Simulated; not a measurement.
# RbLuO2, PBEsol: a self-consistent calculation at fixed positions

Program: an electronic-structure code (development build), plane waves with its own PAW datasets. The cell is strained, with displaced atoms. It was generated, and needn't be a real material.

## Input

Lengths are in Å, energies in eV and positions fractional. Keys for the starting density, mixing and convergence are left out.

```yaml
crystal:
  lattice:
    - [3.415078, 0.010278, -0.007506]
    - [-1.698639, 2.969145, 0.010508]
    - [-0.020026, -1.968209, 6.42649]
  atoms:
    - { symbol: Rb, position: [0.969392, 0.018624, 0.001466] }
    - { symbol: Lu, position: [0.496539, 0.997174, 0.511386] }
    - { symbol: O, position: [0.22563, 0.454673, 0.666692] }
    - { symbol: O, position: [0.787114, 0.550401, 0.336437] }
kpoints:
  mp_grid: { grid: [6, 6, 3], shift: [0.5, 0.0, 0.5] }
magnetization:
  spin_polarized: false
scf:
  occupations: { method: fermi_dirac }
  lower_state_search: "off"
hamiltonian:
  pseudopotentials: { kind: paw }
  xc: pbesol
basis:
  ecutwfc: 420
```

## Result

- Free energy: -18955.9244 eV per cell, -4738.9811 eV per atom (its zero depends on the PAW datasets)
- Energy extrapolated to zero smearing: -18955.9244 eV per cell
- Valence electrons: 46
- k-points at the start of the run: 54
- Spin: not polarised

Electrons near each atom are the smooth valence density's integral over a sphere (radii in Å: Rb 1.40, Lu 1.40, O 0.95). The spheres may overlap, only waves up to 11 Å⁻¹ are summed, and the values aren't ionic charges.

| Atom | Electrons |
|---|---|
| Rb 1 | 7.52 |
| Lu 2 | 23.18 |
| O 3 | 5.70 |
| O 4 | 5.65 |

Long-wave Fourier components of the smooth valence density, as its integral over the cell times exp(-iG·r), in electrons:

| h k l | d, Å | Re | Im |
|---|---|---|---|
| 0 0 1 | 6.431 | -21.1 | 1.58 |
| 0 0 2 | 3.215 | 17.6 | -2.55 |
| 0 1 -1 | 2.938 | -10.8 | -1.96 |
| 1 0 0 | 2.934 | -11.3 | 0.33 |
| 1 -1 0 | 2.923 | -12.1 | 1.14 |
| 0 1 0 | 2.846 | 12.1 | -0.02 |
| 1 0 -1 | 2.839 | 12.1 | 2.57 |
| 1 -1 1 | 2.820 | 12.2 | 0.28 |
| 1 0 1 | 2.527 | 24.6 | -0.48 |
| 0 1 -2 | 2.526 | 24.2 | 2.17 |
| 1 -1 -1 | 2.526 | 24.9 | 2.08 |
| 0 1 1 | 2.361 | -6.40 | 0.30 |
| 1 0 -2 | 2.355 | -6.08 | -1.94 |
| 1 -1 2 | 2.339 | -5.82 | 2.54 |

This state isn't known to be the ground state.
